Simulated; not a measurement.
# Cr4O8H3, r2SCAN: a self-consistent calculation at fixed positions

Program: an electronic-structure code (development build), plane waves with its own PAW datasets. The cell is a crystal's, with a point defect. It was generated, and needn't be a real material.

## Input

Lengths are in Å, energies in eV and positions fractional. Keys for the starting density, mixing and convergence are left out.

```yaml
crystal:
  lattice:
    - [4.945534, -0.023415, -0.01397]
    - [-0.029188, 4.310843, 2.925789]
    - [0.012199, -4.368664, 3.009824]
  atoms:
    - { symbol: Cr, position: [0.992753, 0.62729, 0.378459] }
    - { symbol: Cr, position: [0.00701, 0.107855, 0.861346] }
    - { symbol: Cr, position: [0.500733, 0.123421, 0.383602] }
    - { symbol: Cr, position: [0.516977, 0.610257, 0.871012] }
    - { symbol: O, position: [0.349282, 0.742699, 0.252413] }
    - { symbol: O, position: [0.356544, 0.238985, 0.772775] }
    - { symbol: O, position: [0.853101, 0.01989, 0.495285] }
    - { symbol: O, position: [0.857353, 0.522478, 0.998953] }
    - { symbol: O, position: [0.669868, 0.502473, 0.484502] }
    - { symbol: O, position: [0.664405, 0.004645, 0.979748] }
    - { symbol: O, position: [0.16068, 0.241291, 0.246567] }
    - { symbol: O, position: [0.169294, 0.749535, 0.751483] }
    - { symbol: H, position: [0.52095, 0.608437, 0.412155] }
    - { symbol: H, position: [0.035137, 0.142219, 0.356147] }
    - { symbol: H, position: [0.021866, 0.639047, 0.84508] }
kpoints:
  mp_grid: { grid: [4, 4, 4], shift: [0.5, 0.0, 0.5] }
magnetization:
  spin_polarized: false
scf:
  occupations: { method: fermi_dirac }
  lower_state_search: "off"
hamiltonian:
  pseudopotentials: { kind: paw }
  xc: r2scan
basis:
  ecutwfc: 500
```

## Result

- Free energy: -18126.8690 eV per cell, -1208.4579 eV per atom (its zero depends on the PAW datasets)
- Energy extrapolated to zero smearing: -18126.6046 eV per cell
- Valence electrons: 107
- k-points at the start of the run: 32
- Spin: not polarised

Electrons near each atom are the smooth valence density's integral over a sphere (radii in Å: Cr 1.40, O 0.95, H 0.66). The spheres may overlap, only waves up to 11 Å⁻¹ are summed, and the values aren't ionic charges.

| Atom | Electrons |
|---|---|
| Cr 1 | 13.97 |
| Cr 2 | 13.99 |
| Cr 3 | 13.74 |
| Cr 4 | 13.83 |
| O 5 | 5.70 |
| O 6 | 5.65 |
| O 7 | 5.73 |
| O 8 | 5.72 |
| O 9 | 5.89 |
| O 10 | 5.63 |
| O 11 | 5.84 |
| O 12 | 5.83 |
| H 13 | 0.84 |
| H 14 | 0.85 |
| H 15 | 0.77 |

Long-wave Fourier components of the smooth valence density, as its integral over the cell times exp(-iG·r), in electrons:

| h k l | d, Å | Re | Im |
|---|---|---|---|
| 1 0 0 | 4.945 | 0.98 | 1.15 |
| 0 0 1 | 4.944 | -1.30 | 1.12 |
| 0 1 0 | 4.855 | 0.21 | 0.81 |
| 0 1 -1 | 4.339 | -0.52 | -0.40 |
| 1 0 1 | 3.497 | -0.27 | -0.71 |
| 1 0 -1 | 3.495 | 0.06 | -0.68 |
| 1 -1 0 | 3.482 | 2.64 | -3.09 |
| 1 1 0 | 3.447 | 0.50 | -0.50 |
| 1 -1 1 | 3.277 | 3.33 | 34.8 |
| 1 1 -1 | 3.246 | 0.07 | -34.7 |
| 0 1 1 | 2.967 | -0.59 | 1.98 |
| 0 1 -2 | 2.620 | -1.11 | -0.09 |
| 0 2 -1 | 2.580 | 1.14 | -1.17 |
| 1 -1 -1 | 2.551 | 15.5 | -1.63 |

This state isn't known to be the ground state.
